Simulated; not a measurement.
# Sn4Fe4, a composed functional +U: a self-consistent calculation at fixed positions

Program: an electronic-structure code (development build), plane waves with its own PAW datasets. The cell is a known structure type with other elements put in, at an estimated volume. It was generated, and needn't be a real material.

## Input

Lengths are in Å, energies in eV and positions fractional. Keys for the starting density, mixing and convergence are left out.

```yaml
crystal:
  lattice:
    - [5.07791805, 0.0, 0.0]
    - [0.0, 5.07791805, 0.0]
    - [0.0, 0.0, 5.07791805]
  atoms:
    - { symbol: Sn, position: [0.842, 0.842, 0.842] }
    - { symbol: Sn, position: [0.658, 0.158, 0.342] }
    - { symbol: Sn, position: [0.342, 0.658, 0.158] }
    - { symbol: Sn, position: [0.158, 0.342, 0.658] }
    - { symbol: Fe, position: [0.135, 0.135, 0.135] }
    - { symbol: Fe, position: [0.365, 0.865, 0.635] }
    - { symbol: Fe, position: [0.635, 0.365, 0.865] }
    - { symbol: Fe, position: [0.865, 0.635, 0.365] }
kpoints:
  mp_grid: { grid: [4, 4, 4], shift: [0.5, 0.5, 0.5] }
magnetization:
  spin_polarized: false
scf:
  occupations: { method: cold, width: 0.1119 }
  lower_state_search: "off"
hamiltonian:
  pseudopotentials: { kind: paw }
  xc:
    exchange: { pbe: { weight: 1.0, kappa: 1.02, mu: 0.2266 } }
    correlation: { pbe: { weight: 1.0, beta: 0.0636 } }
  hubbard:
    projectors: all-electron-ortho-atomic
    sites: [{ species: Fe, l: d, u_eff: 6.41 }]
basis:
  ecutwfc: 420
```

## Result

- Free energy: -42059.0358 eV per cell, -5257.3795 eV per atom (its zero depends on the PAW datasets)
- Energy extrapolated to zero smearing: -42059.0358 eV per cell
- Valence electrons: 120
- k-points at the start of the run: 4
- Spin: not polarised

Electrons near each atom are the smooth valence density's integral over a sphere (radii in Å: Sn 1.40, Fe 1.40). The spheres may overlap, only waves up to 11 Å⁻¹ are summed, and the values aren't ionic charges.

| Atom | Electrons |
|---|---|
| Sn 1 | 12.46 |
| Sn 2 | 12.46 |
| Sn 3 | 12.46 |
| Sn 4 | 12.46 |
| Fe 5 | 15.71 |
| Fe 6 | 15.71 |
| Fe 7 | 15.71 |
| Fe 8 | 15.71 |

Eigenvalues of the Hubbard occupation matrices (for one spin):

- Fe 5 3d: 0.39 0.39 0.92 0.92 0.92
- Fe 6 3d: 0.39 0.39 0.92 0.92 0.92
- Fe 7 3d: 0.39 0.39 0.92 0.92 0.92
- Fe 8 3d: 0.39 0.39 0.92 0.92 0.92

Long-wave Fourier components of the smooth valence density, as the integral over the cell of the density times exp(-iG·r), in electrons:

| h k l | d, Å | Re | Im |
|---|---|---|---|
| 0 1 1 | 3.591 | 0.00 | -7.93 |
| 0 1 -1 | 3.591 | 0.00 | -7.93 |
| 1 0 1 | 3.591 | 0.00 | -7.93 |
| 1 0 -1 | 3.591 | 0.00 | 7.93 |
| 1 1 0 | 3.591 | 0.00 | -7.93 |
| 1 -1 0 | 3.591 | 0.00 | -7.93 |
| 1 1 1 | 2.932 | 18.3 | 0.32 |
| 1 1 -1 | 2.932 | 18.3 | -0.32 |
| 1 -1 1 | 2.932 | 18.3 | -0.32 |
| 1 -1 -1 | 2.932 | 18.3 | 0.32 |
| 0 0 2 | 2.539 | -16.3 | 0.00 |
| 0 2 0 | 2.539 | -16.3 | 0.00 |
| 2 0 0 | 2.539 | -16.3 | 0.00 |
| 0 1 2 | 2.271 | 0.00 | -12.5 |

A later search on this cell and these settings reached a lower state, so the state above isn't the ground state. Spin polarisation was switched off, and a magnetic state may lie much lower.
